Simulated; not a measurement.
# La6Sb2O6, PBEsol: a self-consistent calculation at fixed positions

Program: an electronic-structure code (development build), plane waves with its own PAW datasets. The cell is strained, with displaced atoms. It was generated, and needn't be a real material.

## Input

Lengths are in Å, energies in eV and positions fractional. Keys for the starting density, mixing and convergence are left out.

```yaml
crystal:
  lattice:
    - [0.063404, 3.968046, 0.028856]
    - [6.848182, -1.877016, -0.002507]
    - [-1.008778, 1.891916, -10.726991]
  atoms:
    - { symbol: La, position: [0.644475, 0.766916, 0.550503] }
    - { symbol: La, position: [0.41595, 0.220952, 0.440712] }
    - { symbol: La, position: [0.604848, 0.334289, 0.098524] }
    - { symbol: La, position: [0.365853, 0.638877, 0.916864] }
    - { symbol: La, position: [0.189397, 0.116247, 0.78835] }
    - { symbol: La, position: [0.808381, 0.891228, 0.209814] }
    - { symbol: Sb, position: [0.048796, 0.562869, 0.339207] }
    - { symbol: Sb, position: [0.874518, 0.447078, 0.674637] }
    - { symbol: O, position: [0.184516, 0.963001, 0.596127] }
    - { symbol: O, position: [0.815942, 0.039774, 0.408563] }
    - { symbol: O, position: [0.431951, 0.06794, 0.216642] }
    - { symbol: O, position: [0.623904, 0.918773, 0.79329] }
    - { symbol: O, position: [0.170549, 0.317063, 0.977951] }
    - { symbol: O, position: [0.795418, 0.660932, 0.009968] }
kpoints:
  mp_grid: { grid: [5, 3, 2], shift: [0.5, 0.5, 0.0] }
magnetization:
  spin_polarized: false
scf:
  occupations: { method: methfessel_paxton, width: 0.1269 }
  lower_state_search: "off"
hamiltonian:
  pseudopotentials: { kind: paw }
  xc: pbesol
basis:
  ecutwfc: 420
```

## Result

- Free energy: -53171.6456 eV per cell, -3797.9747 eV per atom (its zero depends on the PAW datasets)
- Energy extrapolated to zero smearing: -53171.6464 eV per cell
- Valence electrons: 132
- k-points at the start of the run: 16
- Spin: not polarised

Electrons near each atom are the smooth valence density's integral over a sphere (radii in Å: La 1.40, Sb 1.40, O 0.95). The spheres may overlap, only waves up to 11 Å⁻¹ are summed, and the values aren't ionic charges.

| Atom | Electrons |
|---|---|
| La 1 | 8.26 |
| La 2 | 8.29 |
| La 3 | 8.31 |
| La 4 | 8.47 |
| La 5 | 8.37 |
| La 6 | 8.40 |
| Sb 7 | 13.30 |
| Sb 8 | 13.27 |
| O 9 | 5.67 |
| O 10 | 5.69 |
| O 11 | 5.71 |
| O 12 | 5.60 |
| O 13 | 5.70 |
| O 14 | 5.73 |

Long-wave Fourier components of the smooth valence density, as its integral over the cell times exp(-iG·r), in electrons:

| h k l | d, Å | Re | Im |
|---|---|---|---|
| 0 0 1 | 10.739 | -6.71 | -0.07 |
| 0 1 0 | 6.844 | -3.42 | -0.28 |
| 0 1 -1 | 6.046 | -7.56 | 0.49 |
| 0 1 1 | 5.532 | -7.01 | -2.82 |
| 0 0 2 | 5.369 | -3.15 | 2.39 |
| 0 1 -2 | 4.441 | -6.53 | 2.17 |
| 0 1 2 | 4.037 | -10.8 | 0.20 |
| 1 0 0 | 3.808 | 4.99 | 7.15 |
| 1 0 1 | 3.754 | -5.44 | -2.30 |
| 1 -1 1 | 3.731 | 5.13 | 8.29 |
| 1 -1 0 | 3.714 | -2.48 | -5.28 |
| 0 0 3 | 3.580 | 11.2 | -1.32 |
| 1 0 -1 | 3.444 | -10.3 | -3.59 |
| 0 2 0 | 3.422 | 12.6 | -2.74 |

This state isn't known to be the ground state.
